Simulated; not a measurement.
# B2S2Zr2, BLYP: a self-consistent calculation at fixed positions

Program: an electronic-structure code (development build), plane waves with its own PAW datasets. The cell is a known structure type with other elements put in, at an estimated volume. It was generated, and needn't be a real material.

## Input

Lengths are in Å, energies in eV and positions fractional. Keys for the starting density, mixing and convergence are left out.

```yaml
crystal:
  lattice:
    - [3.381504, 0.0, 0.0]
    - [0.0, 3.381504, 0.0]
    - [0.0, 0.0, 7.686969]
  atoms:
    - { symbol: B, position: [0.0, 0.0, 0.0] }
    - { symbol: B, position: [0.5, 0.5, 0.0] }
    - { symbol: S, position: [0.0, 0.5, 0.622] }
    - { symbol: S, position: [0.5, 0.0, 0.378] }
    - { symbol: Zr, position: [0.0, 0.5, 0.271] }
    - { symbol: Zr, position: [0.5, 0.0, 0.729] }
kpoints:
  mp_grid: { grid: [5, 5, 3], shift: [0.0, 0.0, 0.0] }
magnetization:
  spin_polarized: false
scf:
  occupations: { method: fermi_dirac }
  lower_state_search: "off"
hamiltonian:
  pseudopotentials: { kind: paw }
  xc: blyp
basis:
  ecutwfc: 420
```

## Result

- Free energy: -10521.6224 eV per cell, -1753.6037 eV per atom (its zero depends on the PAW datasets)
- Energy extrapolated to zero smearing: -10521.5881 eV per cell
- Valence electrons: 42
- k-points at the start of the run: 12
- Spin: not polarised

Electrons near each atom are the smooth valence density's integral over a sphere (radii in Å: B 1.15, S 1.32, Zr 1.40). The spheres may overlap, only waves up to 11 Å⁻¹ are summed, and the values aren't ionic charges.

| Atom | Electrons |
|---|---|
| B 1 | 2.41 |
| B 2 | 2.41 |
| S 3 | 5.72 |
| S 4 | 5.72 |
| Zr 5 | 10.23 |
| Zr 6 | 10.23 |

Long-wave Fourier components of the smooth valence density, as its integral over the cell times exp(-iG·r), in electrons:

| h k l | d, Å | Re | Im |
|---|---|---|---|
| 0 0 1 | 7.687 | -5.01 | 0.00 |
| 0 0 2 | 3.844 | -10.7 | 0.00 |
| 0 1 1 | 3.095 | 0.00 | 8.25 |
| 0 1 -1 | 3.095 | 0.00 | -8.25 |
| 1 0 1 | 3.095 | 0.00 | -8.25 |
| 1 0 -1 | 3.095 | 0.00 | 8.25 |
| 0 0 3 | 2.562 | 8.12 | 0.00 |
| 0 1 2 | 2.539 | 0.00 | 1.33 |
| 0 1 -2 | 2.539 | 0.00 | -1.33 |
| 1 0 2 | 2.539 | 0.00 | -1.33 |
| 1 0 -2 | 2.539 | 0.00 | 1.33 |
| 1 1 0 | 2.391 | -10.3 | 0.00 |
| 1 -1 0 | 2.391 | -10.3 | 0.00 |
| 1 1 1 | 2.283 | 4.66 | 0.00 |

This state isn't known to be the ground state.
